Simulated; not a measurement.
# Br4Se4, r2SCAN: a self-consistent calculation at fixed positions

Program: an electronic-structure code (development build), plane waves with its own PAW datasets. The cell is a known structure type with other elements put in, at an estimated volume, with no exact symmetry. It was generated, and needn't be a real material.

## Input

Lengths are in Å, energies in eV and positions fractional. Keys for the starting density, mixing and convergence are left out.

```yaml
crystal:
  lattice:
    - [-14.22307009, -0.02986817, -0.16486128]
    - [0.02453482, -3.51279466, 2.73055908]
    - [0.03956452, 3.48171735, 2.69033788]
  atoms:
    - { symbol: Br, position: [0.848029, 0.944344, 0.047043] }
    - { symbol: Br, position: [0.169171, 0.057347, 0.93403] }
    - { symbol: Br, position: [0.668578, 0.400253, 0.59666] }
    - { symbol: Br, position: [0.338354, 0.578109, 0.474795] }
    - { symbol: Se, position: [0.959341, 0.200609, 0.41248] }
    - { symbol: Se, position: [0.046591, 0.404455, 0.183923] }
    - { symbol: Se, position: [0.543431, 0.674652, 0.923102] }
    - { symbol: Se, position: [0.451541, 0.875668, 0.662532] }
kpoints:
  mp_grid: { grid: [2, 4, 4], shift: [0.5, 0.5, 0.0] }
magnetization:
  spin_polarized: false
scf:
  occupations: { method: fermi_dirac }
  lower_state_search: "off"
hamiltonian:
  pseudopotentials: { kind: paw }
  xc: r2scan
basis:
  ecutwfc: 500
```

## Result

- Free energy: -33082.8427 eV per cell, -4135.3553 eV per atom (its zero depends on the PAW datasets)
- Energy extrapolated to zero smearing: -33082.8426 eV per cell
- Valence electrons: 92
- k-points at the start of the run: 16
- Spin: not polarised

Electrons near each atom are the smooth valence density's integral over a sphere (radii in Å: Br 1.40, Se 1.40). The spheres may overlap, only waves up to 11 Å⁻¹ are summed, and the values aren't ionic charges.

| Atom | Electrons |
|---|---|
| Br 1 | 6.08 |
| Br 2 | 6.04 |
| Br 3 | 6.02 |
| Br 4 | 6.30 |
| Se 5 | 15.50 |
| Se 6 | 15.44 |
| Se 7 | 15.21 |
| Se 8 | 15.54 |

Long-wave Fourier components of the smooth valence density, as its integral over the cell times exp(-iG·r), in electrons:

| h k l | d, Å | Re | Im |
|---|---|---|---|
| 1 0 0 | 14.220 | 0.43 | -1.24 |
| 2 0 0 | 7.110 | 38.7 | 0.52 |
| 3 0 0 | 4.740 | 0.99 | -0.91 |
| 0 1 0 | 4.308 | -2.56 | 0.39 |
| 0 0 1 | 4.260 | -0.70 | 0.83 |
| 1 -1 0 | 4.141 | -3.29 | 37.3 |
| 1 1 0 | 4.105 | 0.68 | -37.8 |
| 1 0 -1 | 4.105 | -1.64 | 35.4 |
| 1 0 1 | 4.057 | -2.04 | -32.8 |
| 2 -1 0 | 3.711 | 0.65 | 13.8 |
| 2 0 -1 | 3.689 | 0.49 | -14.2 |
| 2 1 0 | 3.659 | -6.03 | 15.9 |
| 2 0 1 | 3.621 | -1.99 | -19.5 |
| 4 0 0 | 3.555 | 12.0 | 1.22 |

This state isn't known to be the ground state.
